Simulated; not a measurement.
# Cs2MoCl6Pt, PBE0: a self-consistent calculation at fixed positions

Program: an electronic-structure code (development build), plane waves with its own PAW datasets. The cell is a known structure type with other elements put in, at an estimated volume. It was generated, and needn't be a real material.

## Input

Lengths are in Å, energies in eV and positions fractional. Keys for the starting density, mixing and convergence are left out.

```yaml
crystal:
  lattice:
    - [0.0, 5.121922, 5.121922]
    - [5.121922, 0.0, 5.121922]
    - [5.121922, 5.121922, 0.0]
  atoms:
    - { symbol: Cs, position: [0.75, 0.75, 0.75] }
    - { symbol: Cs, position: [0.25, 0.25, 0.25] }
    - { symbol: Mo, position: [0.5, 0.5, 0.5] }
    - { symbol: Cl, position: [0.26496, 0.73504, 0.73504] }
    - { symbol: Cl, position: [0.73504, 0.26496, 0.73504] }
    - { symbol: Cl, position: [0.73504, 0.26496, 0.26496] }
    - { symbol: Cl, position: [0.26496, 0.73504, 0.26496] }
    - { symbol: Cl, position: [0.73504, 0.73504, 0.26496] }
    - { symbol: Cl, position: [0.26496, 0.26496, 0.73504] }
    - { symbol: Pt, position: [0.0, 0.0, 0.0] }
kpoints:
  mp_grid: { grid: [2, 2, 2], shift: [0, 0, 0] }
magnetization:
  spin_polarized: false
scf:
  occupations: { method: methfessel_paxton, width: 0.0133 }
hamiltonian:
  pseudopotentials: { kind: paw }
  xc: pbe0
basis:
  ecutwfc: 420
```

## Result

The hybrid ran on the mesh above. Its free energy and density were then corrected to a 3×3×3 mesh, by adding the change that a PBE run showed between the two meshes.

- Free energy: -35319.7166 eV per cell, -3531.9717 eV per atom (its zero depends on the PAW datasets)
- Valence electrons: 92
- k-points at the start of the run: 3
- Spin: not polarised

Electrons near each atom are the smooth valence density's integral over a sphere (radii in Å: Cs 1.40, Mo 1.40, Cl 1.28, Pt 1.40). The spheres may overlap, only waves up to 11 Å⁻¹ are summed, and the values aren't ionic charges.

| Atom | Electrons |
|---|---|
| Cs 1 | 6.68 |
| Cs 2 | 6.68 |
| Mo 3 | 12.50 |
| Cl 4 | 6.27 |
| Cl 5 | 6.27 |
| Cl 6 | 6.27 |
| Cl 7 | 6.27 |
| Cl 8 | 6.27 |
| Cl 9 | 6.27 |
| Pt 10 | 16.78 |

Long-wave Fourier components of the smooth valence density, as its integral over the cell times exp(-iG·r), in electrons:

| h k l | d, Å | Re | Im |
|---|---|---|---|
| 0 0 1 | 5.914 | 0.79 | 0.00 |
| 0 1 0 | 5.914 | 0.79 | 0.00 |
| 1 0 0 | 5.914 | 0.79 | 0.00 |
| 1 1 1 | 5.914 | 0.79 | 0.00 |
| 0 1 1 | 5.122 | 25.5 | 0.00 |
| 1 0 1 | 5.122 | 25.5 | 0.00 |
| 1 1 0 | 5.122 | 25.5 | 0.00 |
| 0 1 -1 | 3.622 | 21.3 | 0.00 |
| 1 0 -1 | 3.622 | 21.3 | 0.00 |
| 1 1 2 | 3.622 | 21.3 | 0.00 |
| 1 2 1 | 3.622 | 21.3 | 0.00 |
| 1 -1 0 | 3.622 | 21.3 | 0.00 |
| 2 1 1 | 3.622 | 21.3 | 0.00 |
| 0 1 2 | 3.089 | 4.18 | 0.00 |

This state isn't known to be the ground state.
